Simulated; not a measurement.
# Ga2Pt2Mn2, PBE: a self-consistent calculation at fixed positions

Program: an electronic-structure code (development build), plane waves with its own PAW datasets. The cell is strained, with displaced atoms. It was generated, and needn't be a real material.

## Input

Lengths are in Å, energies in eV and positions fractional. Keys for the starting density, mixing and convergence are left out.

```yaml
crystal:
  lattice:
    - [4.586639, -0.010493, -0.130785]
    - [-2.302406, 3.807224, 0.112187]
    - [-0.168497, 0.069615, 5.534875]
  atoms:
    - { symbol: Ga, position: [0.308992, 0.651875, 0.760605] }
    - { symbol: Ga, position: [0.656381, 0.317525, 0.24427] }
    - { symbol: Pt, position: [0.303092, 0.637299, 0.241756] }
    - { symbol: Pt, position: [0.695923, 0.339303, 0.74598] }
    - { symbol: Mn, position: [0.924741, 0.951776, 0.002093] }
    - { symbol: Mn, position: [0.972178, 0.962823, 0.503311] }
kpoints:
  mp_grid: { grid: [5, 5, 3], shift: [0.0, 0.0, 0.0] }
magnetization:
  spin_polarized: false
scf:
  occupations: { method: fermi_dirac }
  lower_state_search: "off"
hamiltonian:
  pseudopotentials: { kind: paw }
  xc: pbe
basis:
  ecutwfc: 420
```

## Result

- Free energy: -40409.3230 eV per cell, -6734.8872 eV per atom (its zero depends on the PAW datasets)
- Energy extrapolated to zero smearing: -40409.0996 eV per cell
- Valence electrons: 92
- k-points at the start of the run: 38
- Spin: not polarised

Electrons near each atom are the smooth valence density's integral over a sphere (radii in Å: Ga 1.40, Pt 1.40, Mn 1.40). The spheres may overlap, only waves up to 11 Å⁻¹ are summed, and the values aren't ionic charges.

| Atom | Electrons |
|---|---|
| Ga 1 | 12.22 |
| Ga 2 | 12.17 |
| Pt 3 | 16.98 |
| Pt 4 | 17.02 |
| Mn 5 | 14.26 |
| Mn 6 | 14.16 |

Long-wave Fourier components of the smooth valence density, as the integral over the cell of the density times exp(-iG·r), in electrons:

| h k l | d, Å | Re | Im |
|---|---|---|---|
| 0 0 1 | 5.527 | 1.59 | 0.09 |
| 1 -1 0 | 3.930 | -2.41 | 2.25 |
| 1 0 0 | 3.917 | 4.17 | 6.48 |
| 0 1 0 | 3.801 | -2.78 | 4.16 |
| 1 -1 -1 | 3.303 | -4.21 | 5.01 |
| 1 0 -1 | 3.254 | 3.74 | 0.05 |
| 0 1 1 | 3.169 | 1.25 | 1.49 |
| 1 0 1 | 3.141 | -6.48 | 3.73 |
| 1 -1 1 | 3.111 | 2.19 | 1.96 |
| 0 1 -1 | 3.096 | -2.92 | 1.74 |
| 0 0 2 | 2.763 | -17.5 | -1.68 |
| 1 -1 -2 | 2.331 | 35.3 | 0.67 |
| 1 0 -2 | 2.299 | 26.9 | 6.30 |
| 2 -1 0 | 2.290 | 45.5 | 6.91 |

This state isn't known to be the ground state. Spin polarisation was switched off, and a magnetic state may lie much lower.
